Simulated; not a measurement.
# Ti2V4O6, PBE +U: a self-consistent calculation at fixed positions

Program: an electronic-structure code (development build), plane waves with its own PAW datasets. The cell is a known structure type with other elements put in, at an estimated volume. It was generated, and needn't be a real material.

## Input

Lengths are in Å, energies in eV and positions fractional. Keys for the starting density, mixing and convergence are left out.

```yaml
crystal:
  lattice:
    - [9.53946333, 0.0, 0.0]
    - [0.0, 4.03550152, 0.0]
    - [0.0, 0.0, 3.24251553]
  atoms:
    - { symbol: Ti, position: [0.25, 0.25, 0.3432], spin: 1.0 }
    - { symbol: Ti, position: [0.75, 0.75, 0.6568], spin: 1.0 }
    - { symbol: V, position: [0.0843, 0.75, 0.8067], spin: -2.0 }
    - { symbol: V, position: [0.4157, 0.75, 0.8067], spin: -2.0 }
    - { symbol: V, position: [0.5843, 0.25, 0.1933], spin: -2.0 }
    - { symbol: V, position: [0.9157, 0.25, 0.1933], spin: -2.0 }
    - { symbol: O, position: [0.25, 0.75, 0.437] }
    - { symbol: O, position: [0.75, 0.25, 0.563] }
    - { symbol: O, position: [0.09, 0.25, 0.866] }
    - { symbol: O, position: [0.41, 0.25, 0.866] }
    - { symbol: O, position: [0.59, 0.75, 0.134] }
    - { symbol: O, position: [0.91, 0.75, 0.134] }
kpoints:
  mp_grid: { grid: [2, 5, 6], shift: [0.0, 0.5, 0.5] }
magnetization:
  spin_polarized: true
scf:
  occupations: { method: methfessel_paxton, width: 0.0179 }
hamiltonian:
  pseudopotentials: { kind: paw }
  xc: pbe
  hubbard:
    projectors: all-electron-ortho-atomic
    sites:
      - { species: Ti, l: d, u_eff: 4.55 }
      - { species: V, l: d, u_eff: 1.45 }
      - { species: O, l: p, u_eff: 2.02 }
basis:
  ecutwfc: 420
```

## Result

- Free energy: -20044.2437 eV per cell, -1670.3536 eV per atom (its zero depends on the PAW datasets)
- Energy extrapolated to zero smearing: -20044.2437 eV per cell
- Valence electrons: 112
- k-points at the start of the run: 30 (the crystal's symmetry wasn't imposed)
- Spin: collinear
- Total spin moment of the cell: about 0.0 μB

Electrons near each atom are the smooth valence density's integral over a sphere (radii in Å: Ti 1.40, V 1.40, O 0.95). The spheres may overlap, only waves up to 11 Å⁻¹ are summed, and the values aren't ionic charges. The spin moments are the program's own, from other spheres that don't overlap.

| Atom | Electrons | Spin moment, μB |
|---|---|---|
| Ti 1 | 11.31 | 1.21 |
| Ti 2 | 11.31 | -1.21 |
| V 3 | 12.69 | -1.91 |
| V 4 | 12.69 | -1.91 |
| V 5 | 12.69 | 1.91 |
| V 6 | 12.69 | 1.91 |
| O 7 | 5.87 | -0.02 |
| O 8 | 5.87 | 0.02 |
| O 9 | 5.85 | -0.01 |
| O 10 | 5.85 | -0.01 |
| O 11 | 5.85 | 0.01 |
| O 12 | 5.85 | 0.01 |

Long-wave Fourier components of the smooth valence density, as its integral over the cell times exp(-iG·r), in electrons:

| h k l | d, Å | Re | Im |
|---|---|---|---|
| 2 0 0 | 4.770 | 0.12 | 0.00 |
| 1 1 0 | 3.717 | 1.55 | 0.00 |
| 1 -1 0 | 3.717 | -1.55 | 0.00 |
| 0 0 1 | 3.243 | 7.47 | 0.00 |
| 1 0 1 | 3.070 | 7.39 | 0.00 |
| 1 0 -1 | 3.070 | -7.38 | 0.00 |
| 2 0 1 | 2.682 | 25.4 | 0.00 |
| 2 0 -1 | 2.682 | 25.4 | 0.00 |
| 0 1 1 | 2.528 | -23.3 | 0.00 |
| 0 1 -1 | 2.528 | 23.2 | 0.00 |
| 3 1 0 | 2.498 | 18.2 | 0.00 |
| 3 -1 0 | 2.498 | -18.2 | 0.00 |
| 1 1 1 | 2.443 | -0.85 | 0.00 |
| 1 1 -1 | 2.443 | -0.92 | 0.00 |

This state isn't known to be the ground state.
